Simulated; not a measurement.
# Pb2Pt4O8, r2SCAN: a self-consistent calculation at fixed positions

Program: an electronic-structure code (development build), plane waves with its own PAW datasets. The cell is strained, with displaced atoms. It was generated, and needn't be a real material.

## Input

Lengths are in Å, energies in eV and positions fractional. Keys for the starting density, mixing and convergence are left out.

```yaml
crystal:
  lattice:
    - [6.096089, -0.013135, 0.004422]
    - [-2.83955, 5.99847, -0.000928]
    - [-1.775983, -1.599135, 4.969371]
  atoms:
    - { symbol: Pb, position: [0.749858, 0.848326, 0.130961] }
    - { symbol: Pb, position: [0.258906, 0.156316, 0.866324] }
    - { symbol: Pt, position: [0.98291, 0.487021, 0.497668] }
    - { symbol: Pt, position: [0.507538, 0.007503, 0.520038] }
    - { symbol: Pt, position: [0.986188, 0.492768, 0.999405] }
    - { symbol: Pt, position: [0.491523, 0.498566, 0.489159] }
    - { symbol: O, position: [0.59139, 0.286556, 0.369333] }
    - { symbol: O, position: [0.38847, 0.70945, 0.651385] }
    - { symbol: O, position: [0.341955, 0.509049, 0.121255] }
    - { symbol: O, position: [0.662555, 0.497852, 0.870821] }
    - { symbol: O, position: [0.163555, 0.852335, 0.160756] }
    - { symbol: O, position: [0.827672, 0.156846, 0.819843] }
    - { symbol: O, position: [0.124345, 0.282703, 0.488975] }
    - { symbol: O, position: [0.86689, 0.724118, 0.506218] }
kpoints:
  mp_grid: { grid: [4, 3, 4], shift: [0.0, 0.5, 0.0] }
magnetization:
  spin_polarized: false
scf:
  occupations: { method: fermi_dirac, width: 0.0334 }
  lower_state_search: "off"
hamiltonian:
  pseudopotentials: { kind: paw }
  xc: r2scan
basis:
  ecutwfc: 500
```

## Result

- Free energy: -78527.3196 eV per cell, -5609.0943 eV per atom (its zero depends on the PAW datasets)
- Energy extrapolated to zero smearing: -78527.3044 eV per cell
- Valence electrons: 148
- k-points at the start of the run: 26
- Spin: not polarised

Electrons near each atom are the smooth valence density's integral over a sphere (radii in Å: Pb 1.40, Pt 1.40, O 0.95). The spheres may overlap, only waves up to 11 Å⁻¹ are summed, and the values aren't ionic charges.

| Atom | Electrons |
|---|---|
| Pb 1 | 11.88 |
| Pb 2 | 11.86 |
| Pt 3 | 17.53 |
| Pt 4 | 17.35 |
| Pt 5 | 17.49 |
| Pt 6 | 17.68 |
| O 7 | 5.82 |
| O 8 | 5.72 |
| O 9 | 5.75 |
| O 10 | 5.80 |
| O 11 | 5.62 |
| O 12 | 5.78 |
| O 13 | 5.74 |
| O 14 | 5.69 |

Long-wave Fourier components of the smooth valence density, as the integral over the cell of the density times exp(-iG·r), in electrons:

| h k l | d, Å | Re | Im |
|---|---|---|---|
| 0 1 0 | 5.704 | -27.0 | -2.86 |
| 1 -1 0 | 5.294 | -9.30 | -0.72 |
| 1 0 0 | 5.001 | -2.17 | 2.62 |
| 0 0 1 | 4.971 | -19.4 | 1.57 |
| 1 0 -1 | 4.620 | 19.2 | 0.88 |
| 0 1 -1 | 4.491 | -5.08 | -0.02 |
| 1 -1 -1 | 3.947 | 8.48 | 2.47 |
| 1 -1 1 | 3.369 | 6.65 | -3.98 |
| 1 1 -1 | 3.315 | -13.0 | 0.21 |
| 0 1 1 | 3.282 | 14.5 | 3.88 |
| 1 -2 0 | 3.282 | 2.61 | -2.78 |
| 1 1 0 | 3.075 | -21.3 | -1.01 |
| 1 0 1 | 2.961 | 20.5 | -1.92 |
| 2 -1 -1 | 2.943 | -26.5 | -2.22 |

This state isn't known to be the ground state.
